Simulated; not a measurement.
# Rb3S3, r2SCAN: a self-consistent calculation at fixed positions

Program: an electronic-structure code (development build), plane waves with its own PAW datasets. The cell is a slab in vacuum. It was generated, and needn't be a real material.

## Input

Lengths are in Å, energies in eV and positions fractional. Keys for the starting density, mixing and convergence are left out.

```yaml
crystal:
  lattice:
    - [4.896058, 0.0, 0.0]
    - [-2.403898, -4.313328, 0.0]
    - [0.0, 0.0, 20.996792]
  atoms:
    - { symbol: Rb, position: [0.235441, 0.723365, 0.129286] }
    - { symbol: Rb, position: [0.661101, 0.448816, 0.319982] }
    - { symbol: Rb, position: [0.899013, 0.019323, 0.523565] }
    - { symbol: S, position: [0.715653, 0.483809, 0.053788] }
    - { symbol: S, position: [0.98249, 0.110135, 0.228123] }
    - { symbol: S, position: [0.272378, 0.688468, 0.42598] }
kpoints:
  mp_grid: { grid: [4, 4, 1], shift: [0.5, 0.0, 0.0] }
magnetization:
  spin_polarized: false
scf:
  occupations: { method: fermi_dirac }
  lower_state_search: "off"
hamiltonian:
  pseudopotentials: { kind: paw }
  xc: r2scan
basis:
  ecutwfc: 500
```

## Result

- Free energy: -12552.1374 eV per cell, -2092.0229 eV per atom (its zero depends on the PAW datasets)
- Energy extrapolated to zero smearing: -12551.8363 eV per cell
- Valence electrons: 45
- k-points at the start of the run: 8
- Spin: not polarised

Electrons near each atom are the smooth valence density's integral over a sphere (radii in Å: Rb 1.40, S 1.32). The spheres may overlap, only waves up to 11 Å⁻¹ are summed, and the values aren't ionic charges.

| Atom | Electrons |
|---|---|
| Rb 1 | 7.49 |
| Rb 2 | 7.45 |
| Rb 3 | 7.44 |
| S 4 | 4.95 |
| S 5 | 5.00 |
| S 6 | 5.05 |

Long-wave Fourier components of the smooth valence density, as the integral over the cell of the density times exp(-iG·r), in electrons:

| h k l | d, Å | Re | Im |
|---|---|---|---|
| 0 0 1 | 20.997 | -5.19 | -23.7 |
| 0 0 2 | 10.498 | 4.68 | -4.50 |
| 0 0 3 | 6.999 | -5.62 | -4.82 |
| 0 0 4 | 5.249 | 1.52 | -6.83 |
| 0 1 0 | 4.313 | -3.20 | 4.13 |
| 1 0 0 | 4.277 | 4.79 | 2.84 |
| 1 -1 0 | 4.239 | -0.54 | -0.15 |
| 0 1 1 | 4.225 | -4.31 | 6.70 |
| 0 1 -1 | 4.225 | -7.50 | -4.26 |
| 0 0 5 | 4.199 | -7.72 | 1.90 |
| 1 0 1 | 4.191 | -2.97 | -2.34 |
| 1 0 -1 | 4.191 | -2.34 | -1.69 |
| 1 -1 1 | 4.155 | -7.53 | -4.13 |
| 1 -1 -1 | 4.155 | -1.79 | -8.57 |

This state isn't known to be the ground state.
